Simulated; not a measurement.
# CeSn2, PBE: a self-consistent calculation at fixed positions

Program: an electronic-structure code (development build), plane waves with its own PAW datasets. The cell is a known structure type with other elements put in, then strained and with its atoms displaced. It was generated, and needn't be a real material.

## Input

Lengths are in Å, energies in eV and positions fractional. Keys for the starting density, mixing and convergence are left out.

```yaml
crystal:
  lattice:
    - [-0.000774, 3.482837, 3.502174]
    - [3.494128, -0.005052, 3.506451]
    - [3.491428, 3.484416, -0.002352]
  atoms:
    - { symbol: Ce, position: [0.008904, 0.976288, 0.02825] }
    - { symbol: Sn, position: [0.257654, 0.238002, 0.251584] }
    - { symbol: Sn, position: [0.711624, 0.785473, 0.742157] }
kpoints:
  mp_grid: { grid: [5, 5, 5], shift: [0.0, 0.0, 0.0] }
magnetization:
  spin_polarized: false
scf:
  occupations: { method: fermi_dirac }
  lower_state_search: "off"
hamiltonian:
  pseudopotentials: { kind: paw }
  xc: pbe
basis:
  ecutwfc: 420
```

## Result

- Free energy: -18624.0107 eV per cell, -6208.0036 eV per atom (its zero depends on the PAW datasets)
- Energy extrapolated to zero smearing: -18623.9265 eV per cell
- Valence electrons: 40
- k-points at the start of the run: 63
- Spin: not polarised

Electrons near each atom are the smooth valence density's integral over a sphere (radii in Å: Ce 1.40, Sn 1.40). The spheres may overlap, only waves up to 11 Å⁻¹ are summed, and the values aren't ionic charges.

| Atom | Electrons |
|---|---|
| Ce 1 | 9.57 |
| Sn 2 | 12.35 |
| Sn 3 | 12.37 |

Long-wave Fourier components of the smooth valence density, as its integral over the cell times exp(-iG·r), in electrons:

| h k l | d, Å | Re | Im |
|---|---|---|---|
| 0 1 0 | 4.040 | 9.69 | 0.83 |
| 0 0 1 | 4.036 | 6.07 | -1.25 |
| 1 0 0 | 4.034 | 3.87 | -0.69 |
| 1 1 1 | 4.032 | 7.25 | -0.58 |
| 1 1 0 | 3.506 | -12.7 | 0.12 |
| 0 1 1 | 3.493 | -12.5 | 0.82 |
| 1 0 1 | 3.486 | -12.4 | -3.47 |
| 1 2 1 | 2.475 | 16.5 | -0.23 |
| 0 1 -1 | 2.474 | 16.2 | -0.26 |
| 1 0 -1 | 2.474 | 16.3 | 1.38 |
| 2 1 1 | 2.470 | 16.1 | 1.41 |
| 1 -1 0 | 2.469 | 15.7 | 1.57 |
| 1 1 2 | 2.466 | 16.3 | 0.05 |
| 1 2 0 | 2.114 | 0.12 | 0.51 |

This state isn't known to be the ground state.
